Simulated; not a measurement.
# Se2, r2SCAN: a self-consistent calculation at fixed positions

Program: an electronic-structure code (development build), plane waves with its own PAW datasets. The system is an isolated atom, molecule or cluster in a periodic box.

## Input

Lengths are in Å, energies in eV and positions fractional. Keys for the starting density, mixing and convergence are left out.

```yaml
crystal:
  lattice:
    - [13.4798, 0.0, 0.0]
    - [0.0, 12.095664, 0.0]
    - [0.0, 0.0, 9.0235]
  atoms:
    - { symbol: Se, position: [0.32522, 0.374589, 0.372065] }
    - { symbol: Se, position: [0.453937, 0.472828, 0.294139] }
kpoints:
  mp_grid: { grid: [1, 1, 1], shift: [0.0, 0.0, 0.0] }
magnetization:
  spin_polarized: false
scf:
  occupations: { method: cold, width: 0.0766 }
  lower_state_search: "off"
hamiltonian:
  pseudopotentials: { kind: paw }
  xc: r2scan
basis:
  ecutwfc: 500
```

## Result

- Free energy: -10954.3001 eV per cell, -5477.1501 eV per atom (its zero depends on the PAW datasets)
- Energy extrapolated to zero smearing: -10954.2834 eV per cell
- Valence electrons: 32
- k-points at the start of the run: 1
- Spin: not polarised

Electrons near each atom are the smooth valence density's integral over a sphere (radii in Å: Se 1.40). The spheres may overlap, only waves up to 11 Å⁻¹ are summed, and the values aren't ionic charges.

| Atom | Electrons |
|---|---|
| Se 1 | 14.86 |
| Se 2 | 14.86 |

Long-wave Fourier components of the smooth valence density, as its integral over the cell times exp(-iG·r), in electrons:

| h k l | d, Å | Re | Im |
|---|---|---|---|
| 1 0 0 | 13.480 | -22.1 | -18.4 |
| 0 1 0 | 12.096 | -26.3 | -13.7 |
| 0 0 1 | 9.024 | -14.7 | -25.5 |
| 1 1 0 | 9.003 | 8.92 | 21.2 |
| 1 -1 0 | 9.003 | 29.5 | 6.43 |
| 1 0 1 | 7.498 | -5.00 | 28.9 |
| 1 0 -1 | 7.498 | 22.2 | -8.23 |
| 0 1 1 | 7.233 | 1.26 | 29.4 |
| 0 1 -1 | 7.233 | 21.2 | -13.6 |
| 2 0 0 | 6.740 | 3.69 | 19.9 |
| 1 1 1 | 6.373 | 15.6 | -20.5 |
| 1 1 -1 | 6.373 | -16.6 | -2.08 |
| 1 -1 1 | 6.373 | -8.64 | -27.2 |
| 1 -1 -1 | 6.373 | -18.3 | 20.2 |

This state isn't known to be the ground state.
